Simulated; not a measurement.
# Ni4Tl2O8, a composed functional: a self-consistent calculation at fixed positions

Program: an electronic-structure code (development build), plane waves with its own PAW datasets. The cell is a known structure type with other elements put in, at an estimated volume. It was generated, and needn't be a real material.

## Input

Lengths are in Å, energies in eV and positions fractional. Keys for the starting density, mixing and convergence are left out.

```yaml
crystal:
  lattice:
    - [0.0, 4.37253004, 4.37253004]
    - [4.37253004, 0.0, 4.37253004]
    - [4.37253004, 4.37253004, 0.0]
  atoms:
    - { symbol: Ni, position: [0.625, 0.625, 0.625] }
    - { symbol: Ni, position: [0.125, 0.625, 0.625] }
    - { symbol: Ni, position: [0.625, 0.625, 0.125] }
    - { symbol: Ni, position: [0.625, 0.125, 0.625] }
    - { symbol: Tl, position: [0.0, 0.0, 0.0] }
    - { symbol: Tl, position: [0.25, 0.25, 0.25] }
    - { symbol: O, position: [0.368, 0.368, 0.368] }
    - { symbol: O, position: [0.354, 0.882, 0.882] }
    - { symbol: O, position: [0.368, 0.368, 0.896] }
    - { symbol: O, position: [0.882, 0.354, 0.882] }
    - { symbol: O, position: [0.896, 0.368, 0.368] }
    - { symbol: O, position: [0.882, 0.882, 0.882] }
    - { symbol: O, position: [0.368, 0.896, 0.368] }
    - { symbol: O, position: [0.882, 0.882, 0.354] }
kpoints:
  mp_grid: { grid: [4, 4, 4], shift: [0.0, 0.0, 0.0] }
magnetization:
  spin_polarized: false
scf:
  occupations: { method: methfessel_paxton, width: 0.0272 }
  lower_state_search: "off"
hamiltonian:
  pseudopotentials: { kind: paw }
  xc: { exchange: b88, correlation: pbe }
total_charge: -2
basis:
  ecutwfc: 420
```

## Result

- Free energy: -50864.9046 eV per cell, -3633.2075 eV per atom (its zero depends on the PAW datasets)
- Energy extrapolated to zero smearing: -50864.9037 eV per cell
- Valence electrons: 148
- k-points at the start of the run: 8
- Spin: not polarised

Electrons near each atom are the smooth valence density's integral over a sphere (radii in Å: Ni 1.38, Tl 1.40, O 0.95). The spheres may overlap, only waves up to 11 Å⁻¹ are summed, and the values aren't ionic charges.

| Atom | Electrons |
|---|---|
| Ni 1 | 17.24 |
| Ni 2 | 17.24 |
| Ni 3 | 17.24 |
| Ni 4 | 17.24 |
| Tl 5 | 13.48 |
| Tl 6 | 13.48 |
| O 7 | 5.81 |
| O 8 | 5.81 |
| O 9 | 5.81 |
| O 10 | 5.81 |
| O 11 | 5.81 |
| O 12 | 5.81 |
| O 13 | 5.81 |
| O 14 | 5.81 |

Long-wave Fourier components of the smooth valence density, as its integral over the cell times exp(-iG·r), in electrons:

| h k l | d, Å | Re | Im |
|---|---|---|---|
| 0 0 1 | 5.049 | -10.7 | 10.7 |
| 0 1 0 | 5.049 | -10.7 | 10.7 |
| 1 0 0 | 5.049 | -10.7 | 10.7 |
| 1 1 1 | 5.049 | -10.7 | -10.7 |
| 0 1 -1 | 3.092 | 14.3 | 0.00 |
| 1 0 -1 | 3.092 | 14.3 | 0.00 |
| 1 1 2 | 3.092 | 14.3 | 0.00 |
| 1 -1 0 | 3.092 | 14.3 | 0.00 |
| 1 2 1 | 3.092 | 14.3 | 0.00 |
| 2 1 1 | 3.092 | 14.3 | 0.00 |
| 0 1 2 | 2.637 | 24.4 | 24.4 |
| 0 2 1 | 2.637 | 24.4 | 24.4 |
| 1 0 2 | 2.637 | 24.4 | 24.4 |
| 1 1 -1 | 2.637 | 24.4 | -24.4 |

This state isn't known to be the ground state.
